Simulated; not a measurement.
# Pt4Gd2Sn2, PBE: a self-consistent calculation at fixed positions

Program: an electronic-structure code (development build), plane waves with its own PAW datasets. The cell is strained, with displaced atoms. It was generated, and needn't be a real material.

## Input

Lengths are in Å, energies in eV and positions fractional. Keys for the starting density, mixing and convergence are left out.

```yaml
crystal:
  lattice:
    - [2.214772, 3.841467, -0.060739]
    - [-2.156386, 3.807757, -0.02521]
    - [-0.071083, -0.099278, 8.730161]
  atoms:
    - { symbol: Pt, position: [0.364681, 0.348212, 0.591914], spin: 0.56 }
    - { symbol: Pt, position: [0.696455, 0.629523, 0.121473], spin: 0.56 }
    - { symbol: Pt, position: [0.358834, 0.300688, 0.896396], spin: 0.56 }
    - { symbol: Pt, position: [0.642749, 0.6964, 0.399212], spin: 0.56 }
    - { symbol: Gd, position: [0.330426, 0.391747, 0.236471], spin: 0.56 }
    - { symbol: Gd, position: [0.608353, 0.678557, 0.751242], spin: 0.56 }
    - { symbol: Sn, position: [0.001228, 0.010344, 0.990407], spin: 0.56 }
    - { symbol: Sn, position: [0.947369, 0.015326, 0.494153], spin: 0.56 }
kpoints:
  mp_grid: { grid: [5, 5, 2], shift: [0.0, 0.5, 0.5] }
magnetization:
  spin_polarized: true
scf:
  occupations: { method: fermi_dirac }
  lower_state_search: "off"
hamiltonian:
  pseudopotentials: { kind: paw }
  xc: pbe
basis:
  ecutwfc: 420
```

## Result

- Free energy: -80808.8230 eV per cell, -10101.1029 eV per atom (its zero depends on the PAW datasets)
- Valence electrons: 136
- Spin: collinear
- Total spin moment of the cell: about -0.1 μB

Electrons near each atom are the smooth valence density's integral over a sphere (radii in Å: Pt 1.40, Gd 1.40, Sn 1.40). The spheres may overlap, only waves up to 11 Å⁻¹ are summed, and the values aren't ionic charges. The spin moments are the program's own, from other spheres that don't overlap.

| Atom | Electrons | Spin moment, μB |
|---|---|---|
| Pt 1 | 17.35 | 0.01 |
| Pt 2 | 17.40 | -0.01 |
| Pt 3 | 17.31 | 0.01 |
| Pt 4 | 17.38 | -0.01 |
| Gd 5 | 16.13 | -6.85 |
| Gd 6 | 16.06 | 6.86 |
| Sn 7 | 12.59 | 0.00 |
| Sn 8 | 12.69 | 0.00 |

Long-wave Fourier components of the smooth valence density, as the integral over the cell of the density times exp(-iG·r), in electrons:

| h k l | d, Å | Re | Im |
|---|---|---|---|
| 0 0 1 | 8.728 | -0.59 | -1.85 |
| 0 0 2 | 4.364 | 8.29 | 0.03 |
| 1 1 0 | 3.824 | -8.87 | 2.77 |
| 1 0 0 | 3.819 | -26.3 | 2.62 |
| 0 1 0 | 3.770 | -20.6 | 0.56 |
| 1 0 -1 | 3.532 | -3.23 | 2.03 |
| 1 1 -1 | 3.531 | 1.83 | -5.01 |
| 1 1 1 | 3.474 | -5.17 | -1.39 |
| 1 0 1 | 3.467 | 10.8 | -8.12 |
| 0 1 1 | 3.464 | 6.94 | 2.24 |
| 0 1 -1 | 3.458 | -8.36 | -10.3 |
| 1 0 -2 | 2.911 | 20.5 | 3.04 |
| 0 0 3 | 2.909 | -8.70 | 2.55 |
| 1 1 -2 | 2.908 | 13.5 | 6.77 |

This state isn't known to be the ground state.
